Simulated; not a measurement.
# Re2Si4, a composed functional: a self-consistent calculation at fixed positions

Program: an electronic-structure code (development build), plane waves with its own PAW datasets. The cell is a known structure type with other elements put in, then strained and with its atoms displaced. It was generated, and needn't be a real material.

## Input

Lengths are in Å, energies in eV and positions fractional. Keys for the starting density, mixing and convergence are left out.

```yaml
crystal:
  lattice:
    - [3.182811, -0.011477, -0.006904]
    - [-0.011477, 2.997216, -0.030508]
    - [-0.017408, -0.076925, 8.008138]
  atoms:
    - { symbol: Re, position: [0.720084, 0.722147, 0.697668] }
    - { symbol: Re, position: [0.267051, 0.302589, 0.26203] }
    - { symbol: Si, position: [0.285808, 0.234919, 0.935644] }
    - { symbol: Si, position: [0.769082, 0.792677, 0.073274] }
    - { symbol: Si, position: [0.753759, 0.685033, 0.419872] }
    - { symbol: Si, position: [0.340814, 0.19317, 0.544725] }
kpoints:
  mp_grid: { grid: [6, 6, 3], shift: [0.0, 0.5, 0.0] }
magnetization:
  spin_polarized: false
scf:
  occupations: { method: fermi_dirac }
  lower_state_search: "off"
hamiltonian:
  pseudopotentials: { kind: paw }
  xc: { exchange: r2scan, correlation: pbe }
basis:
  ecutwfc: 500
```

## Result

- Free energy: -24311.1346 eV per cell, -4051.8558 eV per atom (its zero depends on the PAW datasets)
- Energy extrapolated to zero smearing: -24311.0969 eV per cell
- Valence electrons: 46
- k-points at the start of the run: 54
- Spin: not polarised

Electrons near each atom are the smooth valence density's integral over a sphere (radii in Å: Re 1.40, Si 1.40). The spheres may overlap, only waves up to 11 Å⁻¹ are summed, and the values aren't ionic charges.

| Atom | Electrons |
|---|---|
| Re 1 | 14.16 |
| Re 2 | 14.28 |
| Si 3 | 3.75 |
| Si 4 | 3.92 |
| Si 5 | 4.87 |
| Si 6 | 4.84 |

Long-wave Fourier components of the smooth valence density, as the integral over the cell of the density times exp(-iG·r), in electrons:

| h k l | d, Å | Re | Im |
|---|---|---|---|
| 0 0 1 | 8.007 | -5.59 | -1.54 |
| 0 0 2 | 4.003 | -13.5 | -4.46 |
| 1 0 0 | 3.183 | -3.54 | 0.10 |
| 0 1 0 | 2.997 | -3.86 | 0.26 |
| 1 0 -1 | 2.962 | 15.2 | -1.16 |
| 1 0 1 | 2.953 | -13.0 | -3.03 |
| 0 1 -1 | 2.825 | 14.2 | -3.39 |
| 0 1 1 | 2.788 | -12.0 | -0.41 |
| 0 0 3 | 2.669 | 7.74 | 2.94 |
| 1 0 -2 | 2.497 | -3.80 | 0.59 |
| 1 0 2 | 2.486 | 6.47 | 2.06 |
| 0 1 -2 | 2.422 | -1.81 | 0.87 |
| 0 1 2 | 2.377 | 7.73 | 0.86 |
| 1 -1 0 | 2.190 | 11.3 | 0.94 |

This state isn't known to be the ground state.
